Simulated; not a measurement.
# Bi2Mg2Sr, HSE06: a self-consistent calculation at fixed positions

Program: an electronic-structure code (development build), plane waves with its own PAW datasets. The cell is a known structure type with other elements put in, at an estimated volume. It was generated, and needn't be a real material.

## Input

Lengths are in Å, energies in eV and positions fractional. Keys for the starting density, mixing and convergence are left out.

```yaml
crystal:
  lattice:
    - [2.366793, 4.099401, 0.0]
    - [-2.366793, 4.099401, 0.0]
    - [0.0, 0.0, 8.006187]
  atoms:
    - { symbol: Bi, position: [0.3333, 0.3334, 0.2641] }
    - { symbol: Bi, position: [0.6667, 0.6666, 0.7359] }
    - { symbol: Mg, position: [0.3333, 0.3334, 0.6274] }
    - { symbol: Mg, position: [0.6667, 0.6666, 0.3726] }
    - { symbol: Sr, position: [0.0, 0.0, 0.0] }
kpoints:
  mp_grid: { grid: [3, 3, 1], shift: [0, 0, 0] }
magnetization:
  spin_polarized: false
scf:
  occupations: { method: fermi_dirac }
hamiltonian:
  pseudopotentials: { kind: paw }
  xc: hse06
basis:
  ecutwfc: 420
```

## Result

The hybrid ran on the mesh above. Its free energy and density were then corrected to a 5×5×3 mesh, by adding the change that a PBE run showed between the two meshes.

- Free energy: -32199.1397 eV per cell, -6439.8279 eV per atom (its zero depends on the PAW datasets)
- Valence electrons: 60
- k-points at the start of the run: 4
- Spin: not polarised

Electrons near each atom are the smooth valence density's integral over a sphere (radii in Å: Bi 1.40, Mg 1.40, Sr 1.40). The spheres may overlap, only waves up to 11 Å⁻¹ are summed, and the values aren't ionic charges.

| Atom | Electrons |
|---|---|
| Bi 1 | 13.09 |
| Bi 2 | 13.09 |
| Mg 3 | 8.90 |
| Mg 4 | 8.90 |
| Sr 5 | 7.96 |

Long-wave Fourier components of the smooth valence density, as its integral over the cell times exp(-iG·r), in electrons:

| h k l | d, Å | Re | Im |
|---|---|---|---|
| 0 0 1 | 8.006 | -6.75 | 0.00 |
| 0 1 0 | 4.099 | -12.3 | 0.00 |
| 1 0 0 | 4.099 | -12.3 | 0.00 |
| 1 1 0 | 4.099 | -12.3 | 0.00 |
| 0 0 2 | 4.003 | -14.8 | 0.00 |
| 0 1 1 | 3.649 | 4.68 | 0.00 |
| 0 1 -1 | 3.649 | 18.9 | 0.00 |
| 1 0 1 | 3.649 | 4.67 | 0.00 |
| 1 0 -1 | 3.649 | 18.8 | 0.00 |
| 1 1 1 | 3.649 | 18.8 | 0.00 |
| 1 1 -1 | 3.649 | 4.67 | 0.00 |
| 0 1 2 | 2.864 | 2.26 | 0.00 |
| 0 1 -2 | 2.864 | 21.6 | 0.00 |
| 1 0 2 | 2.864 | 2.25 | 0.00 |

This state isn't known to be the ground state.
